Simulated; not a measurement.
# Sr2Ga4Ir4, r2SCAN with spin-orbit coupling: a self-consistent calculation at fixed positions

Program: an electronic-structure code (development build), plane waves with its own PAW datasets. The cell is a known structure type with other elements put in, then strained and with its atoms displaced. It was generated, and needn't be a real material.

## Input

Lengths are in Å, energies in eV and positions fractional. Keys for the starting density, mixing and convergence are left out.

```yaml
crystal:
  lattice:
    - [-0.051409, 5.054859, 3.19017]
    - [-0.039149, -5.037564, 3.163186]
    - [5.907801, -0.015637, -3.257237]
  atoms:
    - { symbol: Sr, position: [0.989956, 0.997293, 0.994018] }
    - { symbol: Sr, position: [0.74882, 0.249667, 0.497185] }
    - { symbol: Ga, position: [0.320291, 0.671926, 0.000321] }
    - { symbol: Ga, position: [0.692438, 0.332166, 0.999843] }
    - { symbol: Ga, position: [0.433385, 0.581947, 0.504021] }
    - { symbol: Ga, position: [0.072098, 0.922122, 0.499009] }
    - { symbol: Ir, position: [0.365264, 0.368825, 0.738062] }
    - { symbol: Ir, position: [0.635867, 0.631092, 0.259667] }
    - { symbol: Ir, position: [0.391178, 0.883383, 0.763202] }
    - { symbol: Ir, position: [0.113064, 0.617064, 0.231822] }
kpoints:
  mp_grid: { grid: [4, 4, 3], shift: [0.0, 0.0, 0.0] }
magnetization:
  noncollinear: true
  spin_orbit: true
scf:
  occupations: { method: fermi_dirac }
hamiltonian:
  pseudopotentials: { kind: paw_fr }
  xc: r2scan
basis:
  ecutwfc: 500
```

## Result

- Free energy: -69951.6789 eV per cell, -6995.1679 eV per atom (its zero depends on the PAW datasets)
- Energy extrapolated to zero smearing: -69951.6459 eV per cell
- Valence electrons: 140
- k-points at the start of the run: 26
- Spin: spinor wavefunctions, with every site's spin moment under 0.01 μB

Electrons near each atom are the smooth valence density's integral over a sphere (radii in Å: Sr 1.40, Ga 1.40, Ir 1.40). The spheres may overlap, only waves up to 11 Å⁻¹ are summed, and the values aren't ionic charges.

| Atom | Electrons |
|---|---|
| Sr 1 | 8.04 |
| Sr 2 | 8.04 |
| Ga 3 | 13.12 |
| Ga 4 | 13.39 |
| Ga 5 | 13.05 |
| Ga 6 | 13.26 |
| Ir 7 | 16.39 |
| Ir 8 | 16.42 |
| Ir 9 | 16.40 |
| Ir 10 | 16.52 |

Long-wave Fourier components of the smooth valence density, as its integral over the cell times exp(-iG·r), in electrons:

| h k l | d, Å | Re | Im |
|---|---|---|---|
| 0 0 1 | 5.861 | 0.90 | 0.40 |
| 1 -1 0 | 5.046 | -0.57 | 0.86 |
| 1 0 -1 | 4.943 | -20.6 | 22.8 |
| 0 1 -1 | 4.918 | -23.0 | -21.9 |
| 1 0 0 | 4.850 | -20.3 | -19.2 |
| 0 1 0 | 4.836 | -22.2 | 22.4 |
| 1 -1 -1 | 3.828 | -15.4 | 0.31 |
| 1 -1 1 | 3.820 | -19.0 | 1.13 |
| 1 0 -2 | 3.201 | 14.7 | 13.1 |
| 0 1 -2 | 3.192 | 11.5 | -13.9 |
| 1 1 -1 | 3.176 | -0.09 | 0.08 |
| 1 0 1 | 3.126 | 14.5 | -13.7 |
| 0 1 1 | 3.125 | 11.6 | 13.0 |
| 0 0 2 | 2.930 | 6.69 | -0.76 |

This state isn't known to be the ground state.
